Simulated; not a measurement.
# Hg4Br4Ag4S4, a composed functional: a self-consistent calculation at fixed positions

Program: an electronic-structure code (development build), plane waves with its own PAW datasets. The cell is a slab in vacuum. It was generated, and needn't be a real material.

## Input

Lengths are in Å, energies in eV and positions fractional. Keys for the starting density, mixing and convergence are left out.

```yaml
crystal:
  lattice:
    - [9.94978, 0.0, 0.0]
    - [0.113782, 4.749241, 0.0]
    - [0.0, 0.0, 17.818604]
  atoms:
    - { symbol: Hg, position: [0.208582, 0.417785, 0.466559] }
    - { symbol: Hg, position: [0.764482, 0.405269, 0.192018] }
    - { symbol: Br, position: [0.261254, 0.998308, 0.058238] }
    - { symbol: Br, position: [0.717847, 0.988772, 0.059344] }
    - { symbol: Br, position: [0.207522, 0.862721, 0.319263] }
    - { symbol: Br, position: [0.740374, 0.925683, 0.349663] }
    - { symbol: Ag, position: [0.081262, 0.994743, 0.165084] }
    - { symbol: Ag, position: [0.404399, 0.925714, 0.188011] }
    - { symbol: Ag, position: [0.556708, 0.895239, 0.488907] }
    - { symbol: Ag, position: [0.905996, 0.949201, 0.490898] }
    - { symbol: S, position: [0.005464, 0.408986, 0.475204] }
    - { symbol: S, position: [0.491174, 0.405784, 0.456788] }
    - { symbol: S, position: [0.53257, 0.473347, 0.191921] }
    - { symbol: S, position: [0.012782, 0.408228, 0.200546] }
    - { symbol: Hg, position: [0.993464, 0.455067, 0.330922] }
    - { symbol: Hg, position: [0.479418, 0.413606, 0.318754] }
kpoints:
  mp_grid: { grid: [2, 4, 1], shift: [0.0, 0.0, 0.0] }
magnetization:
  spin_polarized: false
scf:
  occupations: { method: fermi_dirac }
  lower_state_search: "off"
hamiltonian:
  pseudopotentials: { kind: paw }
  xc: { exchange: { rpbe: 0.13, rpw86: 0.87 }, correlation: pbesol }
basis:
  ecutwfc: 420
```

## Result

- Free energy: -101124.0178 eV per cell, -6320.2511 eV per atom (its zero depends on the PAW datasets)
- Energy extrapolated to zero smearing: -101123.9556 eV per cell
- Valence electrons: 208
- k-points at the start of the run: 6
- Spin: not polarised

Electrons near each atom are the smooth valence density's integral over a sphere (radii in Å: Hg 1.40, Br 1.40, Ag 1.40, S 1.32). The spheres may overlap, only waves up to 11 Å⁻¹ are summed, and the values aren't ionic charges.

| Atom | Electrons |
|---|---|
| Hg 1 | 18.79 |
| Hg 2 | 18.56 |
| Br 3 | 5.99 |
| Br 4 | 5.90 |
| Br 5 | 6.03 |
| Br 6 | 5.99 |
| Ag 7 | 18.14 |
| Ag 8 | 17.91 |
| Ag 9 | 17.90 |
| Ag 10 | 17.89 |
| S 11 | 5.77 |
| S 12 | 5.24 |
| S 13 | 5.40 |
| S 14 | 5.53 |
| Hg 15 | 18.57 |
| Hg 16 | 18.58 |

Long-wave Fourier components of the smooth valence density, as the integral over the cell of the density times exp(-iG·r), in electrons:

| h k l | d, Å | Re | Im |
|---|---|---|---|
| 0 0 1 | 17.819 | -52.1 | -124 |
| 1 0 0 | 9.947 | 5.26 | -3.42 |
| 0 0 2 | 8.909 | 0.14 | 1.73 |
| 1 0 1 | 8.685 | -7.34 | -1.77 |
| 1 0 -1 | 8.685 | 0.03 | 1.58 |
| 1 0 2 | 6.636 | 7.32 | -0.54 |
| 1 0 -2 | 6.636 | 0.94 | -0.49 |
| 0 0 3 | 5.939 | -60.7 | -8.07 |
| 1 0 3 | 5.100 | -12.5 | -8.06 |
| 1 0 -3 | 5.100 | 3.58 | 5.28 |
| 2 0 0 | 4.973 | 32.4 | -0.76 |
| 2 0 1 | 4.790 | -25.2 | -22.1 |
| 2 0 -1 | 4.790 | -30.7 | 22.6 |
| 0 1 0 | 4.749 | 3.27 | -9.02 |

This state isn't known to be the ground state.
